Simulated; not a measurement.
# Mn3Sb6O18, a composed functional: a self-consistent calculation at fixed positions

Program: an electronic-structure code (development build), plane waves with its own PAW datasets. The cell is a slab in vacuum. It was generated, and needn't be a real material.

## Input

Lengths are in Å, energies in eV and positions fractional. Keys for the starting density, mixing and convergence are left out.

```yaml
crystal:
  lattice:
    - [5.234976, 0.0, 0.0]
    - [0.021816, 4.737054, 0.0]
    - [0.0, 0.0, 25.984043]
  atoms:
    - { symbol: Mn, position: [0.907562, 0.971915, 0.031454] }
    - { symbol: Mn, position: [0.435195, 0.004982, 0.201642] }
    - { symbol: Mn, position: [0.933266, 0.946652, 0.371555] }
    - { symbol: Sb, position: [0.432904, 0.508891, 0.086905] }
    - { symbol: Sb, position: [0.934847, 0.455049, 0.261128] }
    - { symbol: Sb, position: [0.438157, 0.447375, 0.432903] }
    - { symbol: Sb, position: [0.903899, 0.496466, 0.144706] }
    - { symbol: Sb, position: [0.428428, 0.483784, 0.313282] }
    - { symbol: Sb, position: [0.923218, 0.459525, 0.487242] }
    - { symbol: O, position: [0.726238, 0.255553, 0.089807] }
    - { symbol: O, position: [0.232404, 0.272037, 0.267716] }
    - { symbol: O, position: [0.763168, 0.210513, 0.434923] }
    - { symbol: O, position: [0.244041, 0.237952, 0.030371] }
    - { symbol: O, position: [0.782904, 0.219174, 0.200233] }
    - { symbol: O, position: [0.29206, 0.245235, 0.375208] }
    - { symbol: O, position: [0.248654, 0.260426, 0.139894] }
    - { symbol: O, position: [0.779439, 0.243025, 0.308304] }
    - { symbol: O, position: [0.259315, 0.21731, 0.484286] }
    - { symbol: O, position: [0.562875, 0.755849, 0.029351] }
    - { symbol: O, position: [0.062056, 0.739639, 0.203036] }
    - { symbol: O, position: [0.578112, 0.693555, 0.372256] }
    - { symbol: O, position: [0.643059, 0.718082, 0.142252] }
    - { symbol: O, position: [0.124843, 0.68318, 0.316542] }
    - { symbol: O, position: [0.609378, 0.696743, 0.487213] }
    - { symbol: O, position: [0.08068, 0.687249, 0.094027] }
    - { symbol: O, position: [0.608758, 0.694943, 0.263008] }
    - { symbol: O, position: [0.088806, 0.695024, 0.439019] }
kpoints:
  mp_grid: { grid: [4, 4, 1], shift: [0.5, 0.0, 0.0] }
magnetization:
  spin_polarized: false
scf:
  occupations: { method: fermi_dirac, width: 0.0329 }
  lower_state_search: "off"
hamiltonian:
  pseudopotentials: { kind: paw }
  xc: { exchange: r2scan, correlation: pbe }
basis:
  ecutwfc: 500
```

## Result

- Free energy: -60915.3393 eV per cell, -2256.1237 eV per atom (its zero depends on the PAW datasets)
- Energy extrapolated to zero smearing: -60915.2849 eV per cell
- Valence electrons: 243
- k-points at the start of the run: 8
- Spin: not polarised

Electrons near each atom are the smooth valence density's integral over a sphere (radii in Å: Mn 1.40, Sb 1.40, O 0.95). The spheres may overlap, only waves up to 11 Å⁻¹ are summed, and the values aren't ionic charges.

| Atom | Electrons |
|---|---|
| Mn 1 | 13.79 |
| Mn 2 | 13.86 |
| Mn 3 | 13.84 |
| Sb 4 | 13.55 |
| Sb 5 | 14.35 |
| Sb 6 | 13.67 |
| Sb 7 | 14.41 |
| Sb 8 | 14.25 |
| Sb 9 | 13.62 |
| O 10 | 5.79 |
| O 11 | 6.01 |
| O 12 | 5.76 |
| O 13 | 5.50 |
| O 14 | 5.74 |
| O 15 | 5.77 |
| O 16 | 5.71 |
| O 17 | 5.88 |
| O 18 | 5.69 |
| O 19 | 5.59 |
| O 20 | 5.68 |
| O 21 | 5.75 |
| O 22 | 5.96 |
| O 23 | 5.89 |
| O 24 | 5.68 |
| O 25 | 5.86 |
| O 26 | 5.82 |
| O 27 | 5.77 |

Long-wave Fourier components of the smooth valence density, as its integral over the cell times exp(-iG·r), in electrons:

| h k l | d, Å | Re | Im |
|---|---|---|---|
| 0 0 1 | 25.984 | -8.73 | -150 |
| 0 0 2 | 12.992 | 7.04 | -1.35 |
| 0 0 3 | 8.661 | -8.91 | -48.0 |
| 0 0 4 | 6.496 | 8.77 | -3.73 |
| 1 0 0 | 5.235 | 6.56 | 8.26 |
| 0 0 5 | 5.197 | -14.3 | -29.7 |
| 1 0 1 | 5.132 | 2.30 | 1.34 |
| 1 0 -1 | 5.132 | -3.98 | 4.21 |
| 1 0 2 | 4.856 | 8.50 | 2.66 |
| 1 0 -2 | 4.856 | -2.09 | 4.11 |
| 0 1 0 | 4.737 | -40.3 | -6.55 |
| 0 1 1 | 4.660 | 14.1 | 32.3 |
| 0 1 -1 | 4.660 | 22.2 | -19.4 |
| 1 0 3 | 4.480 | 0.48 | -1.95 |

This state isn't known to be the ground state.
